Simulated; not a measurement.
# Cd3Y, a composed functional: a self-consistent calculation at fixed positions

Program: an electronic-structure code (development build), plane waves with its own PAW datasets. The cell matches entry 1525190 of the Crystallography Open Database, at 0.985 times its volume per atom.

## Input

Lengths are in Å, energies in eV and positions fractional. Keys for the starting density, mixing and convergence are left out.

```yaml
crystal:
  lattice:
    - [0.0, 3.687919, 3.687919]
    - [3.687919, 0.0, 3.687919]
    - [3.687919, 3.687919, 0.0]
  atoms:
    - { symbol: Cd, position: [0.25, 0.25, 0.25] }
    - { symbol: Cd, position: [0.75, 0.75, 0.75] }
    - { symbol: "Y", position: [0.0, 0.0, 0.0] }
    - { symbol: Cd, position: [0.5, 0.5, 0.5] }
kpoints:
  mp_grid: { grid: [4, 4, 4], shift: [0.0, 0.0, 0.0] }
magnetization:
  spin_polarized: false
scf:
  occupations: { method: fermi_dirac, width: 0.0325 }
  lower_state_search: "off"
hamiltonian:
  pseudopotentials: { kind: paw }
  xc: { exchange: { pbe: 0.66, rpbe: 0.34 }, correlation: vwn5 }
basis:
  ecutwfc: 420
```

## Result

- Free energy: -28833.2136 eV per cell, -7208.3034 eV per atom (its zero depends on the PAW datasets)
- Energy extrapolated to zero smearing: -28833.2118 eV per cell
- Valence electrons: 71
- k-points at the start of the run: 8
- Spin: not polarised

Electrons near each atom are the smooth valence density's integral over a sphere (radii in Å: Cd 1.40, Y 1.40). The spheres may overlap, only waves up to 11 Å⁻¹ are summed, and the values aren't ionic charges.

| Atom | Electrons |
|---|---|
| Cd 1 | 18.79 |
| Cd 2 | 18.79 |
| Y 3 | 8.84 |
| Cd 4 | 18.68 |

Long-wave Fourier components of the smooth valence density, as the integral over the cell of the density times exp(-iG·r), in electrons:

| h k l | d, Å | Re | Im |
|---|---|---|---|
| 0 0 1 | 4.258 | -9.00 | 0.00 |
| 0 1 0 | 4.258 | -9.00 | 0.00 |
| 1 0 0 | 4.258 | -9.00 | 0.00 |
| 1 1 1 | 4.258 | -9.00 | 0.00 |
| 0 1 1 | 3.688 | -8.82 | 0.00 |
| 1 0 1 | 3.688 | -8.82 | 0.00 |
| 1 1 0 | 3.688 | -8.82 | 0.00 |
| 0 1 -1 | 2.608 | 40.7 | 0.00 |
| 1 0 -1 | 2.608 | 40.7 | 0.00 |
| 1 1 2 | 2.608 | 40.7 | 0.00 |
| 1 2 1 | 2.608 | 40.7 | 0.00 |
| 1 -1 0 | 2.608 | 40.7 | 0.00 |
| 2 1 1 | 2.608 | 40.7 | 0.00 |
| 0 1 2 | 2.224 | -6.91 | 0.00 |

This state isn't known to be the ground state.
